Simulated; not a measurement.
# Cd4Sb4Ca2, PBE: a self-consistent calculation at fixed positions

Program: an electronic-structure code (development build), plane waves with its own PAW datasets. The cell is a slab in vacuum. It was generated, and needn't be a real material.

## Input

Lengths are in Å, energies in eV and positions fractional. Keys for the starting density, mixing and convergence are left out.

```yaml
crystal:
  lattice:
    - [8.105488, 0.0, 0.0]
    - [-0.037623, 7.720522, 0.0]
    - [0.0, 0.0, 19.60872044]
  atoms:
    - { symbol: Cd, position: [0.580521, 0.617734, 0.44222647] }
    - { symbol: Cd, position: [0.092166, 0.633747, 0.56185004] }
    - { symbol: Cd, position: [0.912914, 0.376459, 0.43961251] }
    - { symbol: Cd, position: [0.43519, 0.365231, 0.55812753] }
    - { symbol: Sb, position: [0.588172, 0.239431, 0.43737643] }
    - { symbol: Sb, position: [0.069581, 0.24221, 0.5665194] }
    - { symbol: Sb, position: [0.914726, 0.773148, 0.43348061] }
    - { symbol: Sb, position: [0.422369, 0.760544, 0.56195293] }
    - { symbol: Ca, position: [0.247202, 0.975775, 0.44446561] }
    - { symbol: Ca, position: [0.759254, 0.993068, 0.55666438] }
kpoints:
  mp_grid: { grid: [3, 3, 1], shift: [0.5, 0.5, 0.0] }
magnetization:
  spin_polarized: false
scf:
  occupations: { method: fermi_dirac }
  lower_state_search: "off"
hamiltonian:
  pseudopotentials: { kind: paw }
  xc: pbe
efield:
  axis: 3
  dipole_correction: true
basis:
  ecutwfc: 420
```

## Result

- Free energy: -62590.0959 eV per cell, -6259.0096 eV per atom (its zero depends on the PAW datasets)
- Energy extrapolated to zero smearing: -62590.0864 eV per cell
- Valence electrons: 160
- k-points at the start of the run: 5
- Spin: not polarised

Electrons near each atom are the smooth valence density's integral over a sphere (radii in Å: Cd 1.40, Sb 1.40, Ca 1.40). The spheres may overlap, only waves up to 11 Å⁻¹ are summed, and the values aren't ionic charges.

| Atom | Electrons |
|---|---|
| Cd 1 | 18.66 |
| Cd 2 | 18.62 |
| Cd 3 | 18.63 |
| Cd 4 | 18.62 |
| Sb 5 | 13.11 |
| Sb 6 | 13.05 |
| Sb 7 | 13.08 |
| Sb 8 | 13.11 |
| Ca 9 | 8.32 |
| Ca 10 | 8.34 |

Long-wave Fourier components of the smooth valence density, as its integral over the cell times exp(-iG·r), in electrons:

| h k l | d, Å | Re | Im |
|---|---|---|---|
| 0 0 1 | 19.609 | -146 | 0.22 |
| 0 0 2 | 9.804 | 109 | -0.34 |
| 1 0 0 | 8.105 | -0.75 | 3.14 |
| 0 1 0 | 7.721 | -30.0 | 1.00 |
| 1 0 1 | 7.491 | 19.0 | -2.94 |
| 1 0 -1 | 7.491 | -16.6 | -2.81 |
| 0 1 1 | 7.184 | 27.9 | -0.67 |
| 0 1 -1 | 7.184 | 27.3 | -1.15 |
| 0 0 3 | 6.536 | -58.5 | 0.29 |
| 1 0 2 | 6.247 | -34.0 | 2.33 |
| 1 0 -2 | 6.247 | 29.4 | 1.99 |
| 0 1 2 | 6.066 | -21.4 | 0.19 |
| 0 1 -2 | 6.066 | -20.5 | 1.18 |
| 1 -1 0 | 5.604 | -1.47 | -2.07 |

This state isn't known to be the ground state.
